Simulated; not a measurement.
# Na4O6Pb4, r2SCAN: a self-consistent calculation at fixed positions

Program: an electronic-structure code (development build), plane waves with its own PAW datasets. The cell is a known structure type with other elements put in, at an estimated volume, with no exact symmetry. It was generated, and needn't be a real material.

## Input

Lengths are in Å, energies in eV and positions fractional. Keys for the starting density, mixing and convergence are left out.

```yaml
crystal:
  lattice:
    - [-4.06230306, 4.04483903, 4.05344679]
    - [4.04864385, -4.04657255, 4.04152009]
    - [4.0594852, 4.0437547, -4.0551793]
  atoms:
    - { symbol: Na, position: [0.037078, 0.043445, 0.042972] }
    - { symbol: Na, position: [0.510046, 0.004214, 0.454639] }
    - { symbol: Na, position: [0.454117, 0.497478, 0.990093] }
    - { symbol: Na, position: [0.992926, 0.443366, 0.50047] }
    - { symbol: O, position: [0.247313, 0.542481, 0.286924] }
    - { symbol: O, position: [0.747385, 0.950599, 0.196649] }
    - { symbol: O, position: [0.293017, 0.253856, 0.545598] }
    - { symbol: O, position: [0.206273, 0.746696, 0.961135] }
    - { symbol: O, position: [0.54157, 0.279126, 0.244066] }
    - { symbol: O, position: [0.96759, 0.218366, 0.754728] }
    - { symbol: Pb, position: [0.518745, 0.521066, 0.523393] }
    - { symbol: Pb, position: [0.492869, 0.99361, 0.982535] }
    - { symbol: Pb, position: [0.987864, 0.505182, 0.002331] }
    - { symbol: Pb, position: [0.998742, 0.988043, 0.50715] }
kpoints:
  mp_grid: { grid: [3, 3, 3], shift: [0.0, 0.5, 0.0] }
magnetization:
  spin_polarized: false
scf:
  occupations: { method: fermi_dirac }
  lower_state_search: "off"
hamiltonian:
  pseudopotentials: { kind: paw }
  xc: r2scan
basis:
  ecutwfc: 500
```

## Result

- Free energy: -57051.6881 eV per cell, -4075.1206 eV per atom (its zero depends on the PAW datasets)
- Energy extrapolated to zero smearing: -57051.6881 eV per cell
- Valence electrons: 128
- k-points at the start of the run: 14
- Spin: not polarised

Electrons near each atom are the smooth valence density's integral over a sphere (radii in Å: Na 1.40, O 0.95, Pb 1.40). The spheres may overlap, only waves up to 11 Å⁻¹ are summed, and the values aren't ionic charges.

| Atom | Electrons |
|---|---|
| Na 1 | 8.18 |
| Na 2 | 8.18 |
| Na 3 | 8.19 |
| Na 4 | 8.19 |
| O 5 | 5.69 |
| O 6 | 5.69 |
| O 7 | 5.69 |
| O 8 | 5.73 |
| O 9 | 5.69 |
| O 10 | 5.72 |
| Pb 11 | 12.14 |
| Pb 12 | 12.31 |
| Pb 13 | 12.32 |
| Pb 14 | 12.21 |

Long-wave Fourier components of the smooth valence density, as its integral over the cell times exp(-iG·r), in electrons:

| h k l | d, Å | Re | Im |
|---|---|---|---|
| 1 0 -1 | 5.738 | -0.48 | -10.8 |
| 1 -1 0 | 5.728 | -0.30 | 11.3 |
| 0 0 1 | 5.724 | 1.13 | -8.44 |
| 0 1 -1 | 5.723 | -0.33 | 12.2 |
| 1 0 0 | 5.721 | 0.28 | -9.70 |
| 0 1 0 | 5.719 | 0.03 | -9.93 |
| 1 -1 -1 | 4.054 | -18.7 | -2.43 |
| 1 1 -1 | 4.048 | -19.7 | 0.28 |
| 1 -1 1 | 4.044 | -18.9 | 1.57 |
| 2 -1 -1 | 3.312 | -3.95 | 8.70 |
| 1 0 -2 | 3.311 | -3.47 | -4.53 |
| 1 1 -2 | 3.309 | -3.09 | -6.07 |
| 2 0 -1 | 3.309 | 3.91 | -6.51 |
| 2 -1 0 | 3.306 | -2.78 | 7.30 |

This state isn't known to be the ground state.
